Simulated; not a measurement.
# Tl2S4Ga2, PBE: a self-consistent calculation at fixed positions

Program: an electronic-structure code (development build), plane waves with its own PAW datasets. The cell is a known structure type with other elements put in, then strained and with its atoms displaced. It was generated, and needn't be a real material.

## Input

Lengths are in Å, energies in eV and positions fractional. Keys for the starting density, mixing and convergence are left out.

```yaml
crystal:
  lattice:
    - [-0.004358, 5.685231, -0.011099]
    - [5.747175, -0.004358, 0.010455]
    - [2.860943, 2.851546, -5.710952]
  atoms:
    - { symbol: Tl, position: [0.508498, 0.508735, 0.991582] }
    - { symbol: Tl, position: [0.277019, 0.752948, 0.484119] }
    - { symbol: S, position: [0.370471, 0.303713, 0.730475] }
    - { symbol: S, position: [0.687711, 0.114742, 0.238396] }
    - { symbol: S, position: [0.877812, 0.938829, 0.737067] }
    - { symbol: S, position: [0.083125, 0.638257, 0.259789] }
    - { symbol: Ga, position: [0.005989, 0.002704, 0.003052] }
    - { symbol: Ga, position: [0.759677, 0.274568, 0.503997] }
kpoints:
  mp_grid: { grid: [4, 4, 3], shift: [0.0, 0.0, 0.5] }
magnetization:
  spin_polarized: false
scf:
  occupations: { method: fermi_dirac }
  lower_state_search: "off"
hamiltonian:
  pseudopotentials: { kind: paw }
  xc: pbe
basis:
  ecutwfc: 420
```

## Result

- Free energy: -34063.7266 eV per cell, -4257.9658 eV per atom (its zero depends on the PAW datasets)
- Energy extrapolated to zero smearing: -34063.7109 eV per cell
- Valence electrons: 76
- k-points at the start of the run: 26
- Spin: not polarised

Electrons near each atom are the smooth valence density's integral over a sphere (radii in Å: Tl 1.40, S 1.32, Ga 1.40). The spheres may overlap, only waves up to 11 Å⁻¹ are summed, and the values aren't ionic charges.

| Atom | Electrons |
|---|---|
| Tl 1 | 11.36 |
| Tl 2 | 11.45 |
| S 3 | 5.51 |
| S 4 | 5.45 |
| S 5 | 5.41 |
| S 6 | 5.47 |
| Ga 7 | 12.33 |
| Ga 8 | 12.28 |

Long-wave Fourier components of the smooth valence density, as the integral over the cell of the density times exp(-iG·r), in electrons:

| h k l | d, Å | Re | Im |
|---|---|---|---|
| 0 0 1 | 5.711 | -0.88 | -0.40 |
| 0 1 0 | 5.141 | 2.66 | -2.57 |
| 0 1 1 | 5.126 | 6.98 | 2.57 |
| 1 0 1 | 5.097 | 2.49 | -3.00 |
| 1 0 0 | 5.082 | 2.25 | 2.98 |
| 1 -1 0 | 4.045 | 0.19 | 0.49 |
| 1 1 1 | 4.039 | 1.07 | 0.61 |
| 1 -1 1 | 3.309 | 33.9 | 11.9 |
| 1 1 2 | 3.298 | 34.6 | -14.7 |
| 1 1 0 | 3.297 | 34.0 | 6.80 |
| 1 -1 -1 | 3.292 | 32.7 | -12.2 |
| 0 1 -1 | 3.179 | 0.44 | 1.13 |
| 1 0 2 | 3.169 | 1.91 | 0.16 |
| 0 1 2 | 3.168 | -4.45 | -2.16 |

This state isn't known to be the ground state.
